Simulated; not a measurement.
# TlAg3, a composed functional: a self-consistent calculation at fixed positions

Program: an electronic-structure code (development build), plane waves with its own PAW datasets. The cell is a known structure type with other elements put in, then strained and with its atoms displaced. It was generated, and needn't be a real material.

## Input

Lengths are in Å, energies in eV and positions fractional. Keys for the starting density, mixing and convergence are left out.

```yaml
crystal:
  lattice:
    - [-0.040031, 4.314935, 0.044037]
    - [4.314965, -0.040031, 0.082987]
    - [2.062436, 2.097637, -3.736674]
  atoms:
    - { symbol: Tl, position: [0.996964, 0.998454, 0.014258] }
    - { symbol: Ag, position: [0.772753, 0.264807, 0.468015] }
    - { symbol: Ag, position: [0.250816, 0.764305, 0.491811] }
    - { symbol: Ag, position: [0.522053, 0.489121, 0.985774] }
kpoints:
  mp_grid: { grid: [3, 3, 3], shift: [0, 0, 0] }
magnetization:
  spin_polarized: false
scf:
  occupations: { method: fermi_dirac }
hamiltonian:
  pseudopotentials: { kind: paw }
  xc: { exchange: pbe, correlation: pbe, exx: { coeff: 0.251 } }
basis:
  ecutwfc: 420
```

## Result

The hybrid ran on the mesh above. Its free energy and density were then corrected to a 5×5×5 mesh, by adding the change that a PBE run showed between the two meshes.

- Free energy: -34223.7390 eV per cell, -8555.9348 eV per atom (its zero depends on the PAW datasets)
- Valence electrons: 70
- k-points at the start of the run: 14
- Spin: not polarised

Electrons near each atom are the smooth valence density's integral over a sphere (radii in Å: Tl 1.40, Ag 1.40). The spheres may overlap, only waves up to 11 Å⁻¹ are summed, and the values aren't ionic charges.

| Atom | Electrons |
|---|---|
| Tl 1 | 11.46 |
| Ag 2 | 18.20 |
| Ag 3 | 18.18 |
| Ag 4 | 18.15 |

Long-wave Fourier components of the smooth valence density, as its integral over the cell times exp(-iG·r), in electrons:

| h k l | d, Å | Re | Im |
|---|---|---|---|
| 0 1 0 | 3.815 | -6.03 | -0.92 |
| 0 0 1 | 3.797 | -5.81 | -3.13 |
| 1 0 0 | 3.785 | -3.88 | 2.02 |
| 1 0 1 | 3.717 | -5.84 | 0.13 |
| 0 1 1 | 3.688 | -7.95 | -2.99 |
| 1 -1 0 | 3.079 | -5.99 | -3.04 |
| 1 1 1 | 3.021 | -5.73 | 0.82 |
| 1 1 0 | 2.414 | 36.2 | -4.03 |
| 1 -1 1 | 2.407 | 36.2 | 1.35 |
| 1 -1 -1 | 2.377 | 35.2 | -4.73 |
| 1 1 2 | 2.317 | 34.7 | 2.10 |
| 0 1 -1 | 2.221 | -3.58 | 0.34 |
| 1 0 -1 | 2.204 | -7.41 | 3.19 |
| 1 0 2 | 2.163 | -6.43 | -1.35 |

This state isn't known to be the ground state.
